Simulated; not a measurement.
# Ru2TbSi2, r2SCAN: a self-consistent calculation at fixed positions

Program: an electronic-structure code (development build), plane waves with its own PAW datasets. The cell matches entry 1538172 of the Crystallography Open Database, at 1.022 times its volume per atom.

## Input

Lengths are in Å, energies in eV and positions fractional. Keys for the starting density, mixing and convergence are left out.

```yaml
crystal:
  lattice:
    - [-2.09319265, 2.09319265, 4.82129354]
    - [2.09319265, -2.09319265, 4.82129354]
    - [2.09319265, 2.09319265, -4.82129354]
  atoms:
    - { symbol: Ru, position: [0.75, 0.25, 0.5] }
    - { symbol: Ru, position: [0.25, 0.75, 0.5] }
    - { symbol: Tb, position: [0.0, 0.0, 0.0] }
    - { symbol: Si, position: [0.371, 0.371, 0.0] }
    - { symbol: Si, position: [0.629, 0.629, 0.0] }
kpoints:
  mp_grid: { grid: [5, 5, 6], shift: [0.0, 0.0, 0.5] }
magnetization:
  spin_polarized: true
scf:
  occupations: { method: gaussian, width: 0.0233 }
hamiltonian:
  pseudopotentials: { kind: paw }
  xc: r2scan
basis:
  ecutwfc: 500
```

## Result

- Free energy: -23021.2138 eV per cell, -4604.2428 eV per atom (its zero depends on the PAW datasets)
- Energy extrapolated to zero smearing: -23021.2135 eV per cell
- Valence electrons: 59
- k-points at the start of the run: 75 (the crystal's symmetry wasn't imposed)
- Spin: collinear
- Total spin moment of the cell: about 6.1 μB

Electrons near each atom are the smooth valence density's integral over a sphere (radii in Å: Ru 1.40, Tb 1.40, Si 1.40). The spheres may overlap, only waves up to 11 Å⁻¹ are summed, and the values aren't ionic charges. The spin moments are the program's own, from other spheres that don't overlap.

| Atom | Electrons | Spin moment, μB |
|---|---|---|
| Ru 1 | 15.45 | -0.01 |
| Ru 2 | 15.45 | -0.01 |
| Tb 3 | 16.65 | 6.05 |
| Si 4 | 3.93 | -0.01 |
| Si 5 | 3.93 | -0.01 |

Long-wave Fourier components of the smooth valence density, as its integral over the cell times exp(-iG·r), in electrons:

| h k l | d, Å | Re | Im |
|---|---|---|---|
| 1 1 -1 | 4.821 | -11.3 | 0.00 |
| 0 1 0 | 3.840 | 11.0 | 0.00 |
| 0 1 -1 | 3.840 | 11.0 | 0.00 |
| 1 0 0 | 3.840 | 11.0 | 0.00 |
| 1 0 -1 | 3.840 | 11.0 | 0.00 |
| 0 0 1 | 2.960 | -5.72 | 0.00 |
| 1 -1 0 | 2.960 | -5.73 | 0.00 |
| 2 1 -2 | 2.549 | 10.9 | 0.00 |
| 1 2 -2 | 2.549 | 10.9 | 0.00 |
| 1 2 -1 | 2.549 | 10.9 | 0.00 |
| 2 1 -1 | 2.549 | 10.9 | 0.00 |
| 0 2 -1 | 2.523 | 25.9 | 0.00 |
| 1 1 0 | 2.523 | 25.9 | 0.00 |
| 1 1 -2 | 2.523 | 25.9 | 0.00 |

This state isn't known to be the ground state. An open f shell has many self-consistent states, and a run often ends in a higher one.
